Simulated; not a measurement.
# Li6ErBi4, a composed functional: a self-consistent calculation at fixed positions

Program: an electronic-structure code (development build), plane waves with its own PAW datasets. The cell is a crystal's, with a point defect. It was generated, and needn't be a real material.

## Input

Lengths are in Å, energies in eV and positions fractional. Keys for the starting density, mixing and convergence are left out.

```yaml
crystal:
  lattice:
    - [6.812253, 4.113997, -0.017288]
    - [-2.205878, 4.001633, -0.006436]
    - [2.294516, 4.040932, 7.286665]
  atoms:
    - { symbol: Li, position: [0.357722, 0.709595, 0.59122] }
    - { symbol: Li, position: [0.8239, 0.208121, 0.668189] }
    - { symbol: Li, position: [0.167994, 0.912322, 0.344694] }
    - { symbol: Li, position: [0.662427, 0.328015, 0.373143] }
    - { symbol: Li, position: [0.244807, 0.159348, 0.503665] }
    - { symbol: Li, position: [0.759386, 0.767286, 0.507846] }
    - { symbol: Er, position: [0.034248, 0.998394, 0.995126] }
    - { symbol: Bi, position: [0.047577, 0.33373, 0.249695] }
    - { symbol: Bi, position: [0.537331, 0.812852, 0.260571] }
    - { symbol: Bi, position: [0.47389, 0.139625, 0.797924] }
    - { symbol: Bi, position: [0.002, 0.58578, 0.741322] }
kpoints:
  mp_grid: { grid: [3, 4, 3], shift: [0.0, 0.5, 0.0] }
magnetization:
  spin_polarized: false
scf:
  occupations: { method: fermi_dirac }
  lower_state_search: "off"
hamiltonian:
  pseudopotentials: { kind: paw }
  xc: { exchange: b88, correlation: lda }
basis:
  ecutwfc: 420
```

## Result

- Free energy: -63603.6424 eV per cell, -5782.1493 eV per atom (its zero depends on the PAW datasets)
- Energy extrapolated to zero smearing: -63603.2939 eV per cell
- Valence electrons: 100
- k-points at the start of the run: 18
- Spin: not polarised

Electrons near each atom are the smooth valence density's integral over a sphere (radii in Å: Li 1.40, Er 1.40, Bi 1.40). The spheres may overlap, only waves up to 11 Å⁻¹ are summed, and the values aren't ionic charges.

| Atom | Electrons |
|---|---|
| Li 1 | 3.03 |
| Li 2 | 2.86 |
| Li 3 | 3.12 |
| Li 4 | 2.81 |
| Li 5 | 2.64 |
| Li 6 | 2.51 |
| Er 7 | 19.99 |
| Bi 8 | 13.10 |
| Bi 9 | 12.99 |
| Bi 10 | 12.91 |
| Bi 11 | 13.07 |

Long-wave Fourier components of the smooth valence density, as its integral over the cell times exp(-iG·r), in electrons:

| h k l | d, Å | Re | Im |
|---|---|---|---|
| 0 0 1 | 7.298 | 10.3 | -0.17 |
| 1 0 0 | 6.995 | 19.2 | -7.16 |
| 1 0 1 | 6.970 | 16.8 | -3.18 |
| 0 1 0 | 4.361 | 16.1 | -2.46 |
| 0 1 1 | 4.354 | 21.3 | -5.16 |
| 1 0 -1 | 4.158 | 14.4 | -5.42 |
| 1 0 2 | 4.142 | 14.5 | -9.66 |
| 1 1 1 | 4.029 | -13.3 | -1.29 |
| 2 0 1 | 3.976 | 5.04 | -3.77 |
| 1 -1 0 | 3.894 | -1.45 | 0.43 |
| 0 0 2 | 3.649 | -17.2 | 6.68 |
| 1 1 0 | 3.534 | -7.59 | -9.17 |
| 1 1 2 | 3.520 | 35.1 | -2.26 |
| 2 0 0 | 3.498 | 40.8 | -13.2 |

This state isn't known to be the ground state.
